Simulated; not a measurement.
# Fe12Ge11H2, a composed functional: a self-consistent calculation at fixed positions

Program: an electronic-structure code (development build), plane waves with its own PAW datasets. The cell is a crystal's, with a point defect. It was generated, and needn't be a real material.

## Input

Lengths are in Å, energies in eV and positions fractional. Keys for the starting density, mixing and convergence are left out.

```yaml
crystal:
  lattice:
    - [7.570264, 4.417397, 0.085737]
    - [-2.470563, 4.325843, 0.059669]
    - [5.04126, 0.168011, 8.057556]
  atoms:
    - { symbol: Fe, position: [0.123809, 0.862114, 0.247434] }
    - { symbol: Fe, position: [0.623837, 0.37544, 0.252072] }
    - { symbol: Fe, position: [0.124812, 0.381873, 0.248353] }
    - { symbol: Fe, position: [0.624833, 0.882226, 0.254109] }
    - { symbol: Fe, position: [0.376579, 0.125349, 0.248378] }
    - { symbol: Fe, position: [0.87238, 0.626273, 0.254208] }
    - { symbol: Fe, position: [0.128095, 0.375941, 0.748928] }
    - { symbol: Fe, position: [0.622848, 0.865784, 0.746382] }
    - { symbol: Fe, position: [0.378572, 0.118495, 0.748358] }
    - { symbol: Fe, position: [0.87627, 0.624433, 0.751771] }
    - { symbol: Fe, position: [0.370072, 0.62727, 0.747777] }
    - { symbol: Fe, position: [0.870519, 0.125447, 0.751614] }
    - { symbol: Ge, position: [0.418239, 0.248945, 0.495988] }
    - { symbol: Ge, position: [0.914068, 0.745962, 0.497735] }
    - { symbol: Ge, position: [0.585981, 0.745345, 0.503726] }
    - { symbol: Ge, position: [0.415501, 0.58787, 0.166586] }
    - { symbol: Ge, position: [0.911296, 0.088479, 0.168438] }
    - { symbol: Ge, position: [0.082834, 0.920405, 0.835575] }
    - { symbol: Ge, position: [0.58473, 0.418006, 0.831166] }
    - { symbol: H, position: [0.002433, 0.996134, 5.3e-05] }
    - { symbol: H, position: [0.494896, 0.495548, 0.999104] }
    - { symbol: Ge, position: [0.167361, 0.492813, 0.00117] }
    - { symbol: Ge, position: [0.665027, 0.983213, 0.998001] }
    - { symbol: Ge, position: [0.332233, 0.008152, 0.996594] }
    - { symbol: Ge, position: [0.83191, 0.503016, 0.005069] }
kpoints:
  mp_grid: { grid: [3, 4, 3], shift: [0.0, 0.5, 0.0] }
magnetization:
  spin_polarized: false
scf:
  occupations: { method: methfessel_paxton, width: 0.165 }
  lower_state_search: "off"
hamiltonian:
  pseudopotentials: { kind: paw }
  xc: { exchange: b88, correlation: pbe }
total_charge: 1
basis:
  ecutwfc: 420
```

## Result

- Free energy: -101244.7662 eV per cell, -4049.7906 eV per atom (its zero depends on the PAW datasets)
- Energy extrapolated to zero smearing: -101244.7386 eV per cell
- Valence electrons: 347
- k-points at the start of the run: 18
- Spin: not polarised

Electrons near each atom are the smooth valence density's integral over a sphere (radii in Å: Fe 1.40, Ge 1.40, H 0.66). The spheres may overlap, only waves up to 11 Å⁻¹ are summed, and the values aren't ionic charges.

| Atom | Electrons |
|---|---|
| Fe 1 | 15.97 |
| Fe 2 | 16.13 |
| Fe 3 | 15.98 |
| Fe 4 | 16.12 |
| Fe 5 | 15.92 |
| Fe 6 | 16.14 |
| Fe 7 | 15.93 |
| Fe 8 | 16.13 |
| Fe 9 | 16.14 |
| Fe 10 | 15.94 |
| Fe 11 | 16.13 |
| Fe 12 | 15.89 |
| Ge 13 | 13.11 |
| Ge 14 | 13.07 |
| Ge 15 | 13.17 |
| Ge 16 | 13.41 |
| Ge 17 | 13.42 |
| Ge 18 | 13.47 |
| Ge 19 | 13.42 |
| H 20 | 1.07 |
| H 21 | 1.06 |
| Ge 22 | 13.26 |
| Ge 23 | 13.22 |
| Ge 24 | 13.24 |
| Ge 25 | 13.22 |

Long-wave Fourier components of the smooth valence density, as its integral over the cell times exp(-iG·r), in electrons:

| h k l | d, Å | Re | Im |
|---|---|---|---|
| 0 0 1 | 8.042 | 40.0 | -0.34 |
| 1 0 1 | 7.759 | 13.0 | -8.72 |
| 1 0 0 | 7.633 | -12.4 | 7.35 |
| 0 1 0 | 4.790 | -1.51 | 13.8 |
| 0 1 -1 | 4.726 | 1.35 | -13.3 |
| 1 0 2 | 4.613 | -10.5 | 6.07 |
| 1 0 -1 | 4.534 | 10.2 | -6.27 |
| 2 0 1 | 4.382 | -45.6 | -10.3 |
| 1 1 0 | 4.347 | -48.9 | 10.6 |
| 1 -1 1 | 4.313 | -45.2 | 12.0 |
| 0 0 2 | 4.021 | -101 | 0.28 |
| 2 0 2 | 3.879 | 16.8 | 9.63 |
| 1 1 1 | 3.873 | 20.0 | -9.87 |
| 1 -1 0 | 3.819 | 16.3 | -8.85 |

This state isn't known to be the ground state.
